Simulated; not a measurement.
# NaBiCs2Br6, PBE: a self-consistent calculation at fixed positions

Program: an electronic-structure code (development build), plane waves with its own PAW datasets. The cell is a known structure type with other elements put in, then strained and with its atoms displaced. It was generated, and needn't be a real material.

## Input

Lengths are in Å, energies in eV and positions fractional. Keys for the starting density, mixing and convergence are left out.

```yaml
crystal:
  lattice:
    - [-0.020583, 5.339449, 5.39845]
    - [5.411966, -0.069187, 5.447055]
    - [5.520442, 5.496529, -0.177662]
  atoms:
    - { symbol: Na, position: [0.999538, 0.003072, 0.997936] }
    - { symbol: Bi, position: [0.49731, 0.499575, 0.508051] }
    - { symbol: Cs, position: [0.257495, 0.244772, 0.250042] }
    - { symbol: Cs, position: [0.748383, 0.753002, 0.754983] }
    - { symbol: Br, position: [0.748833, 0.257684, 0.255296] }
    - { symbol: Br, position: [0.256684, 0.7441, 0.253088] }
    - { symbol: Br, position: [0.251227, 0.750128, 0.746759] }
    - { symbol: Br, position: [0.739642, 0.253191, 0.751919] }
    - { symbol: Br, position: [0.259935, 0.243911, 0.751176] }
    - { symbol: Br, position: [0.751752, 0.752612, 0.24719] }
kpoints:
  mp_grid: { grid: [3, 3, 3], shift: [0.5, 0.0, 0.5] }
magnetization:
  spin_polarized: false
scf:
  occupations: { method: fermi_dirac, width: 0.0223 }
  lower_state_search: "off"
hamiltonian:
  pseudopotentials: { kind: paw }
  xc: pbe
basis:
  ecutwfc: 420
```

## Result

- Free energy: -41936.4401 eV per cell, -4193.6440 eV per atom (its zero depends on the PAW datasets)
- Energy extrapolated to zero smearing: -41936.4401 eV per cell
- Valence electrons: 84
- k-points at the start of the run: 14
- Spin: not polarised

Electrons near each atom are the smooth valence density's integral over a sphere (radii in Å: Na 1.40, Bi 1.40, Cs 1.40, Br 1.40). The spheres may overlap, only waves up to 11 Å⁻¹ are summed, and the values aren't ionic charges.

| Atom | Electrons |
|---|---|
| Na 1 | 8.38 |
| Bi 2 | 12.77 |
| Cs 3 | 6.68 |
| Cs 4 | 6.68 |
| Br 5 | 6.14 |
| Br 6 | 6.15 |
| Br 7 | 6.15 |
| Br 8 | 6.16 |
| Br 9 | 6.14 |
| Br 10 | 6.12 |

Long-wave Fourier components of the smooth valence density, as its integral over the cell times exp(-iG·r), in electrons:

| h k l | d, Å | Re | Im |
|---|---|---|---|
| 0 0 1 | 6.498 | -4.41 | 0.69 |
| 0 1 0 | 6.330 | -4.30 | -0.15 |
| 1 0 0 | 6.254 | -5.71 | -0.16 |
| 1 1 1 | 6.224 | -5.43 | 0.37 |
| 1 1 0 | 5.507 | 18.3 | 0.48 |
| 0 1 1 | 5.475 | 18.3 | -0.07 |
| 1 0 1 | 5.449 | 18.2 | -0.22 |
| 0 1 -1 | 3.955 | 17.7 | 0.09 |
| 1 0 -1 | 3.928 | 17.7 | 1.10 |
| 1 1 2 | 3.892 | 17.6 | -0.83 |
| 1 2 1 | 3.839 | 17.5 | 0.03 |
| 1 -1 0 | 3.833 | 17.4 | -0.54 |
| 2 1 1 | 3.796 | 17.4 | -0.45 |
| 1 1 -1 | 3.381 | -1.99 | -0.81 |

This state isn't known to be the ground state.
